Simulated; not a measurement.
# Na4O4H4Cl4, r2SCAN: a self-consistent calculation at fixed positions

Program: an electronic-structure code (development build), plane waves with its own PAW datasets. The cell is a known structure type with other elements put in, at an estimated volume. It was generated, and needn't be a real material.

## Input

Lengths are in Å, energies in eV and positions fractional. Keys for the starting density, mixing and convergence are left out.

```yaml
crystal:
  lattice:
    - [5.896678, 0.0, 0.0]
    - [0.0, 7.081321, 0.0]
    - [-2.736303, 0.0, 5.900245]
  atoms:
    - { symbol: Na, position: [0.25375, 0.11786, 0.96807] }
    - { symbol: Na, position: [0.24625, 0.61786, 0.03193] }
    - { symbol: Na, position: [0.74625, 0.88214, 0.03193] }
    - { symbol: Na, position: [0.75375, 0.38214, 0.96807] }
    - { symbol: O, position: [0.1508, 0.3525, 0.1189] }
    - { symbol: O, position: [0.3492, 0.8525, 0.8811] }
    - { symbol: O, position: [0.8492, 0.6475, 0.8811] }
    - { symbol: O, position: [0.6508, 0.1475, 0.1189] }
    - { symbol: H, position: [0.22393, 0.349412, 0.2932] }
    - { symbol: H, position: [0.27607, 0.849412, 0.7068] }
    - { symbol: H, position: [0.77607, 0.650588, 0.7068] }
    - { symbol: H, position: [0.72393, 0.150588, 0.2932] }
    - { symbol: Cl, position: [0.3218, 0.409, 0.6886] }
    - { symbol: Cl, position: [0.1782, 0.909, 0.3114] }
    - { symbol: Cl, position: [0.6782, 0.591, 0.3114] }
    - { symbol: Cl, position: [0.8218, 0.091, 0.6886] }
kpoints:
  mp_grid: { grid: [4, 3, 3], shift: [0.5, 0.0, 0.5] }
magnetization:
  spin_polarized: false
scf:
  occupations: { method: gaussian, width: 0.0589 }
  lower_state_search: "off"
hamiltonian:
  pseudopotentials: { kind: paw }
  xc: r2scan
basis:
  ecutwfc: 500
```

## Result

- Free energy: -12628.9904 eV per cell, -789.3119 eV per atom (its zero depends on the PAW datasets)
- Energy extrapolated to zero smearing: -12628.9684 eV per cell
- Valence electrons: 92
- k-points at the start of the run: 12
- Spin: not polarised

Electrons near each atom are the smooth valence density's integral over a sphere (radii in Å: Na 1.40, O 0.95, H 0.66, Cl 1.28). The spheres may overlap, only waves up to 11 Å⁻¹ are summed, and the values aren't ionic charges.

| Atom | Electrons |
|---|---|
| Na 1 | 8.73 |
| Na 2 | 8.73 |
| Na 3 | 8.73 |
| Na 4 | 8.73 |
| O 5 | 5.68 |
| O 6 | 5.68 |
| O 7 | 5.68 |
| O 8 | 5.68 |
| H 9 | 0.90 |
| H 10 | 0.90 |
| H 11 | 0.90 |
| H 12 | 0.90 |
| Cl 13 | 6.08 |
| Cl 14 | 6.08 |
| Cl 15 | 6.08 |
| Cl 16 | 6.08 |

Long-wave Fourier components of the smooth valence density, as its integral over the cell times exp(-iG·r), in electrons:

| h k l | d, Å | Re | Im |
|---|---|---|---|
| 0 0 1 | 5.900 | 38.6 | 0.00 |
| 0 1 1 | 4.533 | 0.70 | 0.00 |
| 0 1 -1 | 4.533 | -0.70 | 0.00 |
| 1 1 0 | 4.268 | -0.82 | 0.00 |
| 1 -1 0 | 4.268 | -0.82 | 0.00 |
| 1 1 -1 | 4.190 | -7.48 | 0.00 |
| 1 -1 -1 | 4.190 | -7.48 | 0.00 |
| 0 2 0 | 3.541 | 3.41 | 0.00 |
| 0 2 1 | 3.036 | -3.39 | 0.00 |
| 0 2 -1 | 3.036 | -3.39 | 0.00 |
| 1 1 1 | 3.011 | -5.74 | 0.00 |
| 1 -1 1 | 3.011 | -5.74 | 0.00 |
| 1 2 0 | 2.953 | 0.40 | 0.00 |
| 1 -2 0 | 2.953 | -0.40 | 0.00 |

This state isn't known to be the ground state.
